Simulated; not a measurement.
# Th2H4, PBE: a self-consistent calculation at fixed positions

Program: an electronic-structure code (development build), plane waves with its own PAW datasets. The cell is strained, with displaced atoms. It was generated, and needn't be a real material.

## Input

Lengths are in Å, energies in eV and positions fractional. Keys for the starting density, mixing and convergence are left out.

```yaml
crystal:
  lattice:
    - [0.029028, 4.028594, 5.057067]
    - [1.931055, -1.978589, 2.511258]
    - [2.114908, 2.085029, -2.574358]
  atoms:
    - { symbol: Th, position: [0.995109, 0.000108, 0.005619] }
    - { symbol: Th, position: [0.493782, 0.49165, 0.484767] }
    - { symbol: H, position: [0.37487, 0.87332, 0.130287] }
    - { symbol: H, position: [0.88035, 0.375037, 0.614192] }
    - { symbol: H, position: [0.126266, 0.618928, 0.373821] }
    - { symbol: H, position: [0.625293, 0.12113, 0.8757] }
kpoints:
  mp_grid: { grid: [3, 5, 5], shift: [0.0, 0.0, 0.5] }
magnetization:
  spin_polarized: false
scf:
  occupations: { method: fermi_dirac, width: 0.0287 }
  lower_state_search: "off"
hamiltonian:
  pseudopotentials: { kind: paw }
  xc: pbe
basis:
  ecutwfc: 420
```

## Result

- Free energy: -26533.6701 eV per cell, -4422.2784 eV per atom (its zero depends on the PAW datasets)
- Energy extrapolated to zero smearing: -26533.6682 eV per cell
- Valence electrons: 28
- k-points at the start of the run: 38
- Spin: not polarised

Electrons near each atom are the smooth valence density's integral over a sphere (radii in Å: Th 1.40, H 0.66). The spheres may overlap, only waves up to 11 Å⁻¹ are summed, and the values aren't ionic charges.

| Atom | Electrons |
|---|---|
| Th 1 | 8.52 |
| Th 2 | 8.52 |
| H 3 | 0.69 |
| H 4 | 0.69 |
| H 5 | 0.69 |
| H 6 | 0.69 |

Long-wave Fourier components of the smooth valence density, as its integral over the cell times exp(-iG·r), in electrons:

| h k l | d, Å | Re | Im |
|---|---|---|---|
| 1 0 0 | 6.303 | 0.02 | -0.10 |
| 0 0 1 | 3.504 | -0.03 | -0.73 |
| 0 1 0 | 3.318 | -0.01 | -0.25 |
| 1 0 -1 | 3.208 | 8.44 | 0.04 |
| 0 1 -1 | 3.169 | 8.33 | -0.04 |
| 2 0 0 | 3.151 | 8.20 | 0.57 |
| 1 1 -1 | 3.124 | 0.07 | 0.37 |
| 1 1 0 | 3.114 | 7.89 | 0.48 |
| 1 0 1 | 2.936 | 4.49 | 0.49 |
| 1 -1 0 | 2.785 | 3.81 | 0.14 |
| 1 -1 1 | 2.608 | 0.05 | -0.20 |
| 2 1 -1 | 2.535 | 2.71 | 0.39 |
| 2 0 -1 | 2.475 | -0.08 | 0.17 |
| 2 1 0 | 2.456 | -0.02 | -0.19 |

This state isn't known to be the ground state.
